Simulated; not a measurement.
# Sb6Zn8La2, a composed functional: a self-consistent calculation at fixed positions

Program: an electronic-structure code (development build), plane waves with its own PAW datasets. The cell is a known structure type with other elements put in, at an estimated volume, with no exact symmetry. It was generated, and needn't be a real material.

## Input

Lengths are in Å, energies in eV and positions fractional. Keys for the starting density, mixing and convergence are left out.

```yaml
crystal:
  lattice:
    - [4.44027133, 0.09917808, -0.020095]
    - [2.30602103, 3.87423754, -0.00756854]
    - [-0.10607639, 0.01511233, 23.64718455]
  atoms:
    - { symbol: Sb, position: [0.666777, 0.695156, 0.748023] }
    - { symbol: Sb, position: [0.340638, 0.366012, 0.25843] }
    - { symbol: Sb, position: [0.676277, 0.638797, 0.087199] }
    - { symbol: Sb, position: [0.367571, 0.312384, 0.588555] }
    - { symbol: Sb, position: [0.667024, 0.681587, 0.415585] }
    - { symbol: Sb, position: [0.328059, 0.324941, 0.914115] }
    - { symbol: Zn, position: [0.673885, 0.684561, 0.612072] }
    - { symbol: Zn, position: [0.342671, 0.3385, 0.10578] }
    - { symbol: Zn, position: [0.665385, 0.690502, 0.883072] }
    - { symbol: Zn, position: [0.345598, 0.363289, 0.391378] }
    - { symbol: Zn, position: [0.687009, 0.672802, 0.199675] }
    - { symbol: Zn, position: [0.303548, 0.332541, 0.687581] }
    - { symbol: Zn, position: [0.665188, 0.652402, 0.303147] }
    - { symbol: Zn, position: [0.376938, 0.341239, 0.802849] }
    - { symbol: La, position: [0.994054, 0.03177, 0.996432] }
    - { symbol: La, position: [0.019663, 0.004273, 0.497185] }
kpoints:
  mp_grid: { grid: [5, 5, 1], shift: [0.0, 0.0, 0.0] }
magnetization:
  spin_polarized: false
scf:
  occupations: { method: fermi_dirac }
  lower_state_search: "off"
hamiltonian:
  pseudopotentials: { kind: paw }
  xc:
    exchange: { pbe: { weight: 1.0, kappa: 1.086, mu: 0.2267 } }
    correlation: lyp
basis:
  ecutwfc: 420
```

## Result

- Free energy: -78068.0597 eV per cell, -4879.2537 eV per atom (its zero depends on the PAW datasets)
- Energy extrapolated to zero smearing: -78067.9376 eV per cell
- Valence electrons: 208
- k-points at the start of the run: 13
- Spin: not polarised

Electrons near each atom are the smooth valence density's integral over a sphere (radii in Å: Sb 1.40, Zn 1.40, La 1.40). The spheres may overlap, only waves up to 11 Å⁻¹ are summed, and the values aren't ionic charges.

| Atom | Electrons |
|---|---|
| Sb 1 | 13.15 |
| Sb 2 | 13.17 |
| Sb 3 | 13.37 |
| Sb 4 | 13.43 |
| Sb 5 | 13.39 |
| Sb 6 | 13.37 |
| Zn 7 | 11.30 |
| Zn 8 | 11.29 |
| Zn 9 | 11.25 |
| Zn 10 | 11.27 |
| Zn 11 | 11.17 |
| Zn 12 | 11.32 |
| Zn 13 | 11.32 |
| Zn 14 | 11.17 |
| La 15 | 8.28 |
| La 16 | 8.27 |

Long-wave Fourier components of the smooth valence density, as its integral over the cell times exp(-iG·r), in electrons:

| h k l | d, Å | Re | Im |
|---|---|---|---|
| 0 0 1 | 23.646 | -1.95 | 0.83 |
| 0 0 2 | 11.823 | -9.40 | 0.99 |
| 0 0 3 | 7.882 | 3.60 | 0.54 |
| 0 0 4 | 5.912 | -19.2 | -1.61 |
| 0 0 5 | 4.729 | -2.64 | -8.44 |
| 0 0 6 | 3.941 | -53.8 | 6.49 |
| 1 1 0 | 3.914 | -56.3 | 3.73 |
| 1 1 -1 | 3.866 | 11.1 | 4.63 |
| 1 1 1 | 3.857 | -9.66 | -7.58 |
| 0 1 0 | 3.822 | -57.7 | 1.52 |
| 0 1 1 | 3.774 | 9.96 | 4.89 |
| 0 1 -1 | 3.772 | -11.3 | -9.07 |
| 1 0 0 | 3.765 | -59.8 | 3.44 |
| 1 1 -2 | 3.724 | 22.8 | -5.11 |

This state isn't known to be the ground state.
